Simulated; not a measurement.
# Ti2Na2N2, r2SCAN0: a self-consistent calculation at fixed positions

Program: an electronic-structure code (development build), plane waves with its own PAW datasets. The cell is a known structure type with other elements put in, at an estimated volume. It was generated, and needn't be a real material.

## Input

Lengths are in Å, energies in eV and positions fractional. Keys for the starting density, mixing and convergence are left out.

```yaml
crystal:
  lattice:
    - [1.537017, 2.662187, 0.0]
    - [-1.537017, 2.662187, 0.0]
    - [0.0, 0.0, 10.052864]
  atoms:
    - { symbol: Ti, position: [0.0, 0.0, 4.0e-05], spin: 1.0 }
    - { symbol: Ti, position: [0.0, 0.0, 0.50004], spin: 1.0 }
    - { symbol: Na, position: [0.3333, 0.3334, 0.2466], spin: 0.0 }
    - { symbol: Na, position: [0.6666, 0.6667, 0.7466], spin: 0.0 }
    - { symbol: "N", position: [0.6667, 0.6666, 0.098], spin: 0.0 }
    - { symbol: "N", position: [0.3334, 0.3333, 0.598], spin: 0.0 }
kpoints:
  mp_grid: { grid: [7, 7, 2], shift: [0, 0, 0] }
magnetization:
  spin_polarized: true
scf:
  occupations: { method: fermi_dirac }
hamiltonian:
  pseudopotentials: { kind: paw }
  xc: r2scan0
basis:
  ecutwfc: 500
```

## Result

- Free energy: -8755.1528 eV per cell, -1459.1921 eV per atom (its zero depends on the PAW datasets)
- Energy extrapolated to zero smearing: -8755.1526 eV per cell
- Valence electrons: 52
- k-points at the start of the run: 32
- Spin: collinear, with every site's spin moment under 0.01 μB

Electrons near each atom are the smooth valence density's integral over a sphere (radii in Å: Ti 1.40, Na 1.40, N 1.02). The spheres may overlap, only waves up to 11 Å⁻¹ are summed, and the values aren't ionic charges.

| Atom | Electrons |
|---|---|
| Ti 1 | 11.15 |
| Ti 2 | 11.15 |
| Na 3 | 8.63 |
| Na 4 | 8.63 |
| N 5 | 4.98 |
| N 6 | 4.98 |

Long-wave Fourier components of the smooth valence density, as its integral over the cell times exp(-iG·r), in electrons:

| h k l | d, Å | Re | Im |
|---|---|---|---|
| 0 0 2 | 5.026 | 6.65 | -9.02 |
| 1 0 0 | 2.662 | 3.21 | 0.00 |
| 0 1 0 | 2.662 | 3.21 | 0.00 |
| 1 1 0 | 2.662 | 3.22 | 0.00 |
| 0 1 1 | 2.574 | -7.71 | 3.96 |
| 0 1 -1 | 2.574 | 7.70 | 3.95 |
| 1 0 1 | 2.574 | -7.70 | 3.95 |
| 1 0 -1 | 2.574 | 7.71 | 3.96 |
| 1 1 1 | 2.574 | 7.71 | -3.96 |
| 1 1 -1 | 2.574 | -7.71 | -3.96 |
| 0 0 4 | 2.513 | 19.8 | -2.61 |
| 1 0 2 | 2.353 | 16.5 | 2.65 |
| 1 0 -2 | 2.353 | 16.5 | -2.65 |
| 0 1 2 | 2.353 | 16.5 | 2.65 |

This state isn't known to be the ground state. A hybrid can settle in a wrong state on a partly filled d or f shell, so these values are doubtful.
